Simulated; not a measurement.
# BiRb2KF6, r2SCAN: a self-consistent calculation at fixed positions

Program: an electronic-structure code (development build), plane waves with its own PAW datasets. The cell is a known structure type with other elements put in, at an estimated volume. It was generated, and needn't be a real material.

## Input

Lengths are in Å, energies in eV and positions fractional. Keys for the starting density, mixing and convergence are left out.

```yaml
crystal:
  lattice:
    - [0.0, 4.572818, 4.572818]
    - [4.572818, 0.0, 4.572818]
    - [4.572818, 4.572818, 0.0]
  atoms:
    - { symbol: Bi, position: [0.0, 0.0, 0.0] }
    - { symbol: Rb, position: [0.25, 0.25, 0.25] }
    - { symbol: Rb, position: [0.75, 0.75, 0.75] }
    - { symbol: K, position: [0.5, 0.5, 0.5] }
    - { symbol: F, position: [0.76, 0.24, 0.24] }
    - { symbol: F, position: [0.24, 0.76, 0.24] }
    - { symbol: F, position: [0.24, 0.76, 0.76] }
    - { symbol: F, position: [0.76, 0.24, 0.76] }
    - { symbol: F, position: [0.24, 0.24, 0.76] }
    - { symbol: F, position: [0.76, 0.76, 0.24] }
kpoints:
  mp_grid: { grid: [4, 4, 4], shift: [0.0, 0.0, 0.0] }
magnetization:
  spin_polarized: false
scf:
  occupations: { method: fermi_dirac }
  lower_state_search: "off"
hamiltonian:
  pseudopotentials: { kind: paw }
  xc: r2scan
basis:
  ecutwfc: 500
```

## Result

- Free energy: -25378.3180 eV per cell, -2537.8318 eV per atom (its zero depends on the PAW datasets)
- Energy extrapolated to zero smearing: -25378.3180 eV per cell
- Valence electrons: 84
- k-points at the start of the run: 8
- Spin: not polarised

Electrons near each atom are the smooth valence density's integral over a sphere (radii in Å: Bi 1.40, Rb 1.40, K 1.40, F 0.96). The spheres may overlap, only waves up to 11 Å⁻¹ are summed, and the values aren't ionic charges.

| Atom | Electrons |
|---|---|
| Bi 1 | 12.78 |
| Rb 2 | 7.44 |
| Rb 3 | 7.44 |
| K 4 | 8.04 |
| F 5 | 6.74 |
| F 6 | 6.74 |
| F 7 | 6.74 |
| F 8 | 6.74 |
| F 9 | 6.74 |
| F 10 | 6.74 |

Long-wave Fourier components of the smooth valence density, as its integral over the cell times exp(-iG·r), in electrons:

| h k l | d, Å | Re | Im |
|---|---|---|---|
| 0 0 1 | 5.280 | 6.82 | 0.00 |
| 0 1 0 | 5.280 | 6.82 | 0.00 |
| 1 0 0 | 5.280 | 6.82 | 0.00 |
| 1 1 1 | 5.280 | 6.82 | 0.00 |
| 0 1 1 | 4.573 | 18.3 | 0.00 |
| 1 0 1 | 4.573 | 18.3 | 0.00 |
| 1 1 0 | 4.573 | 18.3 | 0.00 |
| 1 2 1 | 3.233 | 11.6 | 0.00 |
| 2 1 1 | 3.233 | 11.6 | 0.00 |
| 0 1 -1 | 3.233 | 11.6 | 0.00 |
| 1 0 -1 | 3.233 | 11.6 | 0.00 |
| 1 1 2 | 3.233 | 11.6 | 0.00 |
| 1 -1 0 | 3.233 | 11.6 | 0.00 |
| 0 1 2 | 2.757 | 1.85 | 0.00 |

This state isn't known to be the ground state.
